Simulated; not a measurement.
# CH3, PBE: a self-consistent calculation at fixed positions

Program: an electronic-structure code (development build), plane waves with its own PAW datasets. The system is an isolated atom, molecule or cluster in a periodic box.

## Input

Lengths are in Å, energies in eV and positions fractional. Keys for the starting density, mixing and convergence are left out.

```yaml
crystal:
  lattice:
    - [10.123391, 0.0, 0.0]
    - [0.0, 10.244476, 0.0]
    - [0.0, 0.0, 8.674784]
  atoms:
    - { symbol: C, position: [0.509954959, 0.467242663, 0.455989698], spin: 1.0 }
    - { symbol: H, position: [0.578767987, 0.430865737, 0.546084103], spin: 0.0 }
    - { symbol: H, position: [0.421232013, 0.418774727, 0.453915897], spin: 0.0 }
    - { symbol: H, position: [0.490797535, 0.581225273, 0.476047025], spin: 0.0 }
kpoints:
  mp_grid: { grid: [1, 1, 1], shift: [0.0, 0.0, 0.0] }
magnetization:
  spin_polarized: true
scf:
  occupations: { method: fermi_dirac }
hamiltonian:
  pseudopotentials: { kind: paw }
  xc: pbe
basis:
  ecutwfc: 420
```

## Result

- Free energy: -296.8527 eV per cell, -74.2132 eV per atom (its zero depends on the PAW datasets)
- Energy extrapolated to zero smearing: -296.8527 eV per cell
- Valence electrons: 7
- k-points at the start of the run: 1
- Spin: collinear
- Total spin moment of the cell: about 1.0 μB

Electrons near each atom are the smooth valence density's integral over a sphere (radii in Å: C 1.06, H 0.66). The spheres may overlap, only waves up to 11 Å⁻¹ are summed, and the values aren't ionic charges. The spin moments are the program's own, from other spheres that don't overlap.

| Atom | Electrons | Spin moment, μB |
|---|---|---|
| C 1 | 4.12 | 0.16 |
| H 2 | 0.84 | 0.00 |
| H 3 | 0.95 | 0.00 |
| H 4 | 0.75 | 0.00 |

Long-wave Fourier components of the smooth valence density, as its integral over the cell times exp(-iG·r), in electrons:

| h k l | d, Å | Re | Im |
|---|---|---|---|
| 0 1 0 | 10.245 | -6.29 | -1.18 |
| 1 0 0 | 10.123 | -6.46 | 0.21 |
| 0 0 1 | 8.675 | -6.32 | -1.22 |
| 1 1 0 | 7.201 | 5.86 | 0.83 |
| 1 -1 0 | 7.201 | 5.77 | -1.25 |
| 0 1 1 | 6.620 | 5.52 | 2.16 |
| 0 1 -1 | 6.620 | 5.85 | -0.06 |
| 1 0 1 | 6.587 | 5.68 | 0.96 |
| 1 0 -1 | 6.587 | 5.99 | -1.34 |
| 1 1 1 | 5.541 | -5.02 | -1.72 |
| 1 1 -1 | 5.541 | -5.58 | 0.23 |
| 1 -1 1 | 5.541 | -5.24 | -0.01 |
| 1 -1 -1 | 5.541 | -5.19 | 2.24 |
| 0 2 0 | 5.122 | 4.53 | 1.96 |

This state isn't known to be the ground state.
